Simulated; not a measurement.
# TmSi2Ru2, a composed functional: a self-consistent calculation at fixed positions

Program: an electronic-structure code (development build), plane waves with its own PAW datasets. The cell matches entry 1538177 of the Crystallography Open Database, at 1.045 times its volume per atom.

## Input

Lengths are in Å, energies in eV and positions fractional. Keys for the starting density, mixing and convergence are left out.

```yaml
crystal:
  lattice:
    - [-2.10179792, 2.10179792, 4.80419651]
    - [2.10179792, -2.10179792, 4.80419651]
    - [2.10179792, 2.10179792, -4.80419651]
  atoms:
    - { symbol: Tm, position: [0.0, 0.0, 0.0], spin: 2.0 }
    - { symbol: Si, position: [0.375, 0.375, 0.0] }
    - { symbol: Si, position: [0.625, 0.625, 0.0] }
    - { symbol: Ru, position: [0.75, 0.25, 0.5], spin: 2.0 }
    - { symbol: Ru, position: [0.25, 0.75, 0.5], spin: 2.0 }
kpoints:
  mp_grid: { grid: [5, 5, 6], shift: [0.0, 0.0, 0.0] }
magnetization:
  spin_polarized: true
scf:
  occupations: { method: cold, width: 0.1909 }
hamiltonian:
  pseudopotentials: { kind: paw }
  xc:
    exchange: { pbe: { weight: 1.0, kappa: 1.049, mu: 0.1921 } }
    correlation: { pbe: 1.0 }
basis:
  ecutwfc: 420
```

## Result

- Free energy: -25872.0709 eV per cell, -5174.4142 eV per atom (its zero depends on the PAW datasets)
- Energy extrapolated to zero smearing: -25872.0488 eV per cell
- Valence electrons: 63
- k-points at the start of the run: 76 (the crystal's symmetry wasn't imposed)
- Spin: collinear
- Total spin moment of the cell: about 1.5 μB

Electrons near each atom are the smooth valence density's integral over a sphere (radii in Å: Tm 1.40, Si 1.40, Ru 1.40). The spheres may overlap, only waves up to 11 Å⁻¹ are summed, and the values aren't ionic charges. The spin moments are the program's own, from other spheres that don't overlap.

| Atom | Electrons | Spin moment, μB |
|---|---|---|
| Tm 1 | 20.80 | 1.47 |
| Si 2 | 3.88 | 0.00 |
| Si 3 | 3.88 | 0.00 |
| Ru 4 | 15.35 | 0.01 |
| Ru 5 | 15.35 | 0.01 |

Long-wave Fourier components of the smooth valence density, as its integral over the cell times exp(-iG·r), in electrons:

| h k l | d, Å | Re | Im |
|---|---|---|---|
| 1 1 -1 | 4.804 | -6.83 | 0.00 |
| 0 1 0 | 3.851 | 15.2 | 0.00 |
| 0 1 -1 | 3.851 | 15.2 | 0.00 |
| 1 0 0 | 3.851 | 15.2 | 0.00 |
| 1 0 -1 | 3.851 | 15.2 | 0.00 |
| 0 0 1 | 2.972 | -1.44 | 0.00 |
| 1 -1 0 | 2.972 | -1.44 | 0.00 |
| 1 2 -2 | 2.548 | 15.0 | 0.00 |
| 1 2 -1 | 2.548 | 15.0 | 0.00 |
| 2 1 -2 | 2.548 | 15.0 | 0.00 |
| 2 1 -1 | 2.548 | 15.0 | 0.00 |
| 0 2 -1 | 2.528 | 30.1 | 0.00 |
| 1 1 0 | 2.528 | 30.1 | 0.00 |
| 1 1 -2 | 2.528 | 30.1 | 0.00 |

This state isn't known to be the ground state. An open f shell has many self-consistent states, and a run often ends in a higher one.
